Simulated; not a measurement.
# Ti4C2S2, r2SCAN: a self-consistent calculation at fixed positions

Program: an electronic-structure code (development build), plane waves with its own PAW datasets. The cell matches entry 9008971 of the Crystallography Open Database, at 0.987 times its volume per atom.

## Input

Lengths are in Å, energies in eV and positions fractional. Keys for the starting density, mixing and convergence are left out.

```yaml
crystal:
  lattice:
    - [3.19620668, 0.0, 0.0]
    - [-1.59810334, 2.76799464, 0.0]
    - [0.0, 0.0, 11.15187376]
  atoms:
    - { symbol: Ti, position: [0.33333, 0.66667, 0.099] }
    - { symbol: Ti, position: [0.66666, 0.33333, 0.599] }
    - { symbol: Ti, position: [0.33333, 0.66667, 0.401] }
    - { symbol: Ti, position: [0.66667, 0.33334, 0.901] }
    - { symbol: C, position: [0.0, 0.0, 0.0] }
    - { symbol: C, position: [0.0, 0.0, 0.5] }
    - { symbol: S, position: [0.66667, 0.33333, 0.25] }
    - { symbol: S, position: [0.33334, 0.66667, 0.75] }
kpoints:
  mp_grid: { grid: [6, 6, 2], shift: [0.0, 0.0, 0.5] }
magnetization:
  spin_polarized: false
scf:
  occupations: { method: fermi_dirac }
hamiltonian:
  pseudopotentials: { kind: paw }
  xc: r2scan
basis:
  ecutwfc: 500
```

## Result

- Free energy: -12343.9963 eV per cell, -1542.9995 eV per atom (its zero depends on the PAW datasets)
- Energy extrapolated to zero smearing: -12343.9707 eV per cell
- Valence electrons: 68
- k-points at the start of the run: 7
- Spin: not polarised

Electrons near each atom are the smooth valence density's integral over a sphere (radii in Å: Ti 1.40, C 1.06, S 1.32). The spheres may overlap, only waves up to 11 Å⁻¹ are summed, and the values aren't ionic charges.

| Atom | Electrons |
|---|---|
| Ti 1 | 11.33 |
| Ti 2 | 11.33 |
| Ti 3 | 11.33 |
| Ti 4 | 11.33 |
| C 5 | 3.99 |
| C 6 | 3.99 |
| S 7 | 5.68 |
| S 8 | 5.68 |

Long-wave Fourier components of the smooth valence density, as its integral over the cell times exp(-iG·r), in electrons:

| h k l | d, Å | Re | Im |
|---|---|---|---|
| 0 0 2 | 5.576 | 10.6 | 0.00 |
| 0 0 4 | 2.788 | -12.4 | 0.00 |
| 0 1 0 | 2.768 | -11.4 | 0.00 |
| 1 0 0 | 2.768 | -11.4 | 0.00 |
| 1 -1 0 | 2.768 | -11.4 | 0.00 |
| 0 1 1 | 2.687 | 9.64 | 0.00 |
| 0 1 -1 | 2.687 | -9.64 | 0.00 |
| 1 0 1 | 2.687 | -9.64 | 0.00 |
| 1 0 -1 | 2.687 | 9.64 | 0.00 |
| 1 -1 1 | 2.687 | 9.64 | 0.00 |
| 1 -1 -1 | 2.687 | -9.64 | 0.00 |
| 0 1 2 | 2.479 | 1.61 | 0.00 |
| 0 1 -2 | 2.479 | 1.61 | 0.00 |
| 1 0 2 | 2.479 | 1.61 | 0.00 |

This state isn't known to be the ground state.
